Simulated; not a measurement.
# TiCs2Cl6, a composed functional +U: a self-consistent calculation at fixed positions

Program: an electronic-structure code (development build), plane waves with its own PAW datasets. The cell is strained, with displaced atoms. It was generated, and needn't be a real material.

## Input

Lengths are in Å, energies in eV and positions fractional. Keys for the starting density, mixing and convergence are left out.

```yaml
crystal:
  lattice:
    - [-0.036244, 5.335469, 5.095379]
    - [5.027295, 0.081576, 4.97756]
    - [5.022345, 5.2127, 0.086525]
  atoms:
    - { symbol: Ti, position: [0.020015, 0.023433, 0.974237] }
    - { symbol: Cs, position: [0.222733, 0.242506, 0.251177] }
    - { symbol: Cs, position: [0.761594, 0.770071, 0.723927] }
    - { symbol: Cl, position: [0.829166, 0.231378, 0.189988] }
    - { symbol: Cl, position: [0.221389, 0.741604, 0.243413] }
    - { symbol: Cl, position: [0.218052, 0.834803, 0.726178] }
    - { symbol: Cl, position: [0.764142, 0.21955, 0.793456] }
    - { symbol: Cl, position: [0.260458, 0.229305, 0.770586] }
    - { symbol: Cl, position: [0.763894, 0.786932, 0.216364] }
kpoints:
  mp_grid: { grid: [3, 3, 3], shift: [0.0, 0.5, 0.0] }
magnetization:
  spin_polarized: false
scf:
  occupations: { method: fermi_dirac, width: 0.0238 }
  lower_state_search: "off"
hamiltonian:
  pseudopotentials: { kind: paw }
  xc:
    exchange: { pbe: { weight: 1.0, kappa: 1.118, mu: 0.2575 } }
    correlation: lda
  hubbard:
    projectors: all-electron-ortho-atomic
    sites: [{ species: Ti, l: d, u_eff: 4.63 }]
basis:
  ecutwfc: 420
```

## Result

- Free energy: -20753.0354 eV per cell, -2305.8928 eV per atom (its zero depends on the PAW datasets)
- Energy extrapolated to zero smearing: -20753.0354 eV per cell
- Valence electrons: 72
- k-points at the start of the run: 14
- Spin: not polarised

Electrons near each atom are the smooth valence density's integral over a sphere (radii in Å: Ti 1.40, Cs 1.40, Cl 1.28). The spheres may overlap, only waves up to 11 Å⁻¹ are summed, and the values aren't ionic charges.

| Atom | Electrons |
|---|---|
| Ti 1 | 11.24 |
| Cs 2 | 6.74 |
| Cs 3 | 6.72 |
| Cl 4 | 6.40 |
| Cl 5 | 6.28 |
| Cl 6 | 6.36 |
| Cl 7 | 6.32 |
| Cl 8 | 6.34 |
| Cl 9 | 6.29 |

Eigenvalues of the Hubbard occupation matrices (for one spin):

- Ti 1 3d: 0.13 0.14 0.15 0.35 0.40

Long-wave Fourier components of the smooth valence density, as the integral over the cell of the density times exp(-iG·r), in electrons:

| h k l | d, Å | Re | Im |
|---|---|---|---|
| 1 0 0 | 5.979 | 17.3 | -1.71 |
| 1 1 1 | 5.922 | 12.3 | -1.16 |
| 0 1 0 | 5.798 | 17.5 | -2.17 |
| 0 0 1 | 5.792 | 13.8 | 1.63 |
| 1 0 1 | 5.230 | 8.97 | 0.46 |
| 0 1 1 | 5.043 | 10.1 | -0.91 |
| 1 1 0 | 4.990 | 8.20 | -3.29 |
| 2 1 1 | 3.685 | 7.11 | -2.20 |
| 1 -1 0 | 3.644 | 9.55 | 0.95 |
| 1 1 2 | 3.616 | 8.12 | 0.42 |
| 1 0 -1 | 3.558 | 8.49 | 3.01 |
| 0 1 -1 | 3.541 | 6.60 | -8.47 |
| 1 2 1 | 3.536 | 7.95 | 3.31 |
| 2 0 1 | 3.174 | 6.25 | -0.80 |

This state isn't known to be the ground state.
